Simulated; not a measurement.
# Sn3NiSr, HSE06: a self-consistent calculation at fixed positions

Program: an electronic-structure code (development build), plane waves with its own PAW datasets. The cell matches entry 1523462 of the Crystallography Open Database, at 0.965 times its volume per atom.

## Input

Lengths are in Å, energies in eV and positions fractional. Keys for the starting density, mixing and convergence are left out.

```yaml
crystal:
  lattice:
    - [-2.34194126, 2.34194126, 5.37559514]
    - [2.34194126, -2.34194126, 5.37559514]
    - [2.34194126, 2.34194126, -5.37559514]
  atoms:
    - { symbol: Sn, position: [0.75, 0.25, 0.5], spin: 0.0 }
    - { symbol: Sn, position: [0.25, 0.75, 0.5], spin: 0.0 }
    - { symbol: Sn, position: [0.429, 0.429, 0.0], spin: 0.0 }
    - { symbol: Ni, position: [0.659, 0.659, 0.0], spin: 2.0 }
    - { symbol: Sr, position: [0.0, 0.0, 0.0], spin: 0.0 }
kpoints:
  mp_grid: { grid: [3, 3, 3], shift: [0, 0, 0] }
magnetization:
  spin_polarized: true
scf:
  occupations: { method: fermi_dirac }
hamiltonian:
  pseudopotentials: { kind: paw }
  xc: hse06
basis:
  ecutwfc: 420
```

## Result

The hybrid ran on the mesh above. Its free energy and density were then corrected to a 4×4×5 mesh, by adding the change that a PBE run showed between the two meshes.

- Free energy: -27471.7930 eV per cell, -5494.3586 eV per atom (its zero depends on the PAW datasets)
- Valence electrons: 70
- k-points at the start of the run: 6
- Spin: collinear, with every site's spin moment under 0.01 μB

Electrons near each atom are the smooth valence density's integral over a sphere (radii in Å: Sn 1.40, Ni 1.38, Sr 1.40). The spheres may overlap, only waves up to 11 Å⁻¹ are summed, and the values aren't ionic charges.

| Atom | Electrons |
|---|---|
| Sn 1 | 12.33 |
| Sn 2 | 12.33 |
| Sn 3 | 12.36 |
| Ni 4 | 17.88 |
| Sr 5 | 8.05 |

Long-wave Fourier components of the smooth valence density, as its integral over the cell times exp(-iG·r), in electrons:

| h k l | d, Å | Re | Im |
|---|---|---|---|
| 1 1 -1 | 5.376 | -15.2 | -5.99 |
| 0 1 0 | 4.294 | -11.5 | 8.70 |
| 0 1 -1 | 4.294 | -11.5 | 8.70 |
| 1 0 0 | 4.294 | -11.5 | 8.70 |
| 1 0 -1 | 4.294 | -11.5 | 8.70 |
| 0 0 1 | 3.312 | 10.6 | 0.00 |
| 1 -1 0 | 3.312 | 10.6 | 0.00 |
| 1 2 -2 | 2.846 | 15.7 | -5.66 |
| 1 2 -1 | 2.846 | 15.7 | -5.66 |
| 2 1 -2 | 2.846 | 15.7 | -5.66 |
| 2 1 -1 | 2.846 | 15.7 | -5.66 |
| 0 2 -1 | 2.820 | 18.9 | -6.09 |
| 1 1 0 | 2.820 | 18.9 | -6.09 |
| 1 1 -2 | 2.820 | 18.9 | -6.09 |

This state isn't known to be the ground state.
